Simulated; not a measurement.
# Se2DyRb, a composed functional: a self-consistent calculation at fixed positions

Program: an electronic-structure code (development build), plane waves with its own PAW datasets. The cell is a known structure type with other elements put in, at an estimated volume. It was generated, and needn't be a real material.

## Input

Lengths are in Å, energies in eV and positions fractional. Keys for the starting density, mixing and convergence are left out.

```yaml
crystal:
  lattice:
    - [4.140175, 0.0, 0.0]
    - [-2.070087, 3.585501, 0.0]
    - [0.0, -2.39033, 7.832327]
  atoms:
    - { symbol: Se, position: [0.2322, 0.4644, 0.6966] }
    - { symbol: Se, position: [0.7678, 0.5356, 0.3034] }
    - { symbol: Dy, position: [0.5, 0.0, 0.5] }
    - { symbol: Rb, position: [0.0, 0.0, 0.0] }
kpoints:
  mp_grid: { grid: [5, 5, 3], shift: [0.0, 0.5, 0.0] }
magnetization:
  spin_polarized: false
scf:
  occupations: { method: methfessel_paxton, width: 0.1806 }
  lower_state_search: "off"
hamiltonian:
  pseudopotentials: { kind: paw }
  xc:
    exchange: { pbe: { weight: 1.0, kappa: 0.893, mu: 0.1612 } }
    correlation: pbe
basis:
  ecutwfc: 420
```

## Result

- Free energy: -24648.0558 eV per cell, -6162.0140 eV per atom (its zero depends on the PAW datasets)
- Energy extrapolated to zero smearing: -24648.0174 eV per cell
- Valence electrons: 61
- k-points at the start of the run: 24
- Spin: not polarised

Electrons near each atom are the smooth valence density's integral over a sphere (radii in Å: Se 1.40, Dy 1.40, Rb 1.40). The spheres may overlap, only waves up to 11 Å⁻¹ are summed, and the values aren't ionic charges.

| Atom | Electrons |
|---|---|
| Se 1 | 15.08 |
| Se 2 | 15.08 |
| Dy 3 | 17.87 |
| Rb 4 | 7.49 |

Long-wave Fourier components of the smooth valence density, as its integral over the cell times exp(-iG·r), in electrons:

| h k l | d, Å | Re | Im |
|---|---|---|---|
| 0 0 1 | 7.832 | -20.5 | 0.00 |
| 0 0 2 | 3.916 | 0.35 | 0.00 |
| 0 1 -1 | 3.545 | -6.26 | 0.00 |
| 1 -1 0 | 3.545 | -6.26 | 0.00 |
| 1 0 0 | 3.545 | -6.26 | 0.00 |
| 0 1 0 | 3.429 | -4.48 | 0.00 |
| 1 0 -1 | 3.429 | -4.48 | 0.00 |
| 1 -1 1 | 3.429 | -4.48 | 0.00 |
| 0 1 -2 | 3.060 | 37.1 | 0.00 |
| 1 -1 -1 | 3.060 | 37.1 | 0.00 |
| 1 0 1 | 3.060 | 37.1 | 0.00 |
| 1 -1 2 | 2.851 | 2.89 | 0.00 |
| 0 1 1 | 2.851 | 2.89 | 0.00 |
| 1 0 -2 | 2.851 | 2.89 | 0.00 |

This state isn't known to be the ground state.
